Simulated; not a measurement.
# N2Ti2I2, a composed functional: a self-consistent calculation at fixed positions

Program: an electronic-structure code (development build), plane waves with its own PAW datasets. The cell is strained, with displaced atoms. It was generated, and needn't be a real material.

## Input

Lengths are in Å, energies in eV and positions fractional. Keys for the starting density, mixing and convergence are left out.

```yaml
crystal:
  lattice:
    - [4.032984, -0.009359, -0.020499]
    - [-0.008348, 3.537105, -0.007251]
    - [-0.046579, -0.018474, 9.000092]
  atoms:
    - { symbol: "N", position: [0.943093, 0.925638, 0.929713], spin: 0.0 }
    - { symbol: "N", position: [0.474848, 0.537585, 0.088895], spin: 0.0 }
    - { symbol: Ti, position: [0.037433, 0.47754, 0.084358], spin: 1.0 }
    - { symbol: Ti, position: [0.488856, 0.009718, 0.908397], spin: 1.0 }
    - { symbol: I, position: [0.982719, 0.921808, 0.336779], spin: 0.0 }
    - { symbol: I, position: [0.520281, 0.535368, 0.669434], spin: 0.0 }
kpoints:
  mp_grid: { grid: [3, 3, 1], shift: [0, 0, 0] }
magnetization:
  spin_polarized: true
scf:
  occupations: { method: gaussian, width: 0.0734 }
hamiltonian:
  pseudopotentials: { kind: paw }
  xc:
    exchange: hjs_pbesol
    correlation: pbesol
    exx: { coeff: 0.227, omega: 0.193 }
basis:
  ecutwfc: 420
```

## Result

The hybrid ran on the mesh above. Its free energy and density were then corrected to a 5×5×2 mesh, by adding the change that a PBEsol run showed between the two meshes.

- Free energy: -20637.8958 eV per cell, -3439.6493 eV per atom (its zero depends on the PAW datasets)
- Valence electrons: 68
- k-points at the start of the run: 5
- Spin: collinear, with every site's spin moment under 0.01 μB

Electrons near each atom are the smooth valence density's integral over a sphere (radii in Å: N 1.02, Ti 1.40, I 1.40). The spheres may overlap, only waves up to 11 Å⁻¹ are summed, and the values aren't ionic charges.

| Atom | Electrons |
|---|---|
| N 1 | 4.86 |
| N 2 | 4.84 |
| Ti 3 | 11.35 |
| Ti 4 | 11.07 |
| I 5 | 15.11 |
| I 6 | 15.12 |

Long-wave Fourier components of the smooth valence density, as its integral over the cell times exp(-iG·r), in electrons:

| h k l | d, Å | Re | Im |
|---|---|---|---|
| 0 0 1 | 9.000 | 11.4 | 0.19 |
| 0 0 2 | 4.500 | -0.41 | 0.38 |
| 1 0 0 | 4.033 | -0.36 | 1.07 |
| 1 0 -1 | 3.694 | 1.49 | 22.3 |
| 1 0 1 | 3.666 | -2.17 | -27.7 |
| 0 1 0 | 3.537 | -1.33 | 9.04 |
| 0 1 -1 | 3.297 | -1.81 | 3.39 |
| 0 1 1 | 3.287 | 1.70 | -9.12 |
| 1 0 -2 | 3.019 | 4.13 | -12.1 |
| 0 0 3 | 3.000 | 19.5 | -1.43 |
| 1 0 2 | 2.988 | -0.64 | 8.53 |
| 0 1 -2 | 2.786 | 4.05 | -34.8 |
| 0 1 2 | 2.775 | -2.15 | 29.6 |
| 1 -1 0 | 2.665 | 10.9 | -0.06 |

This state isn't known to be the ground state.
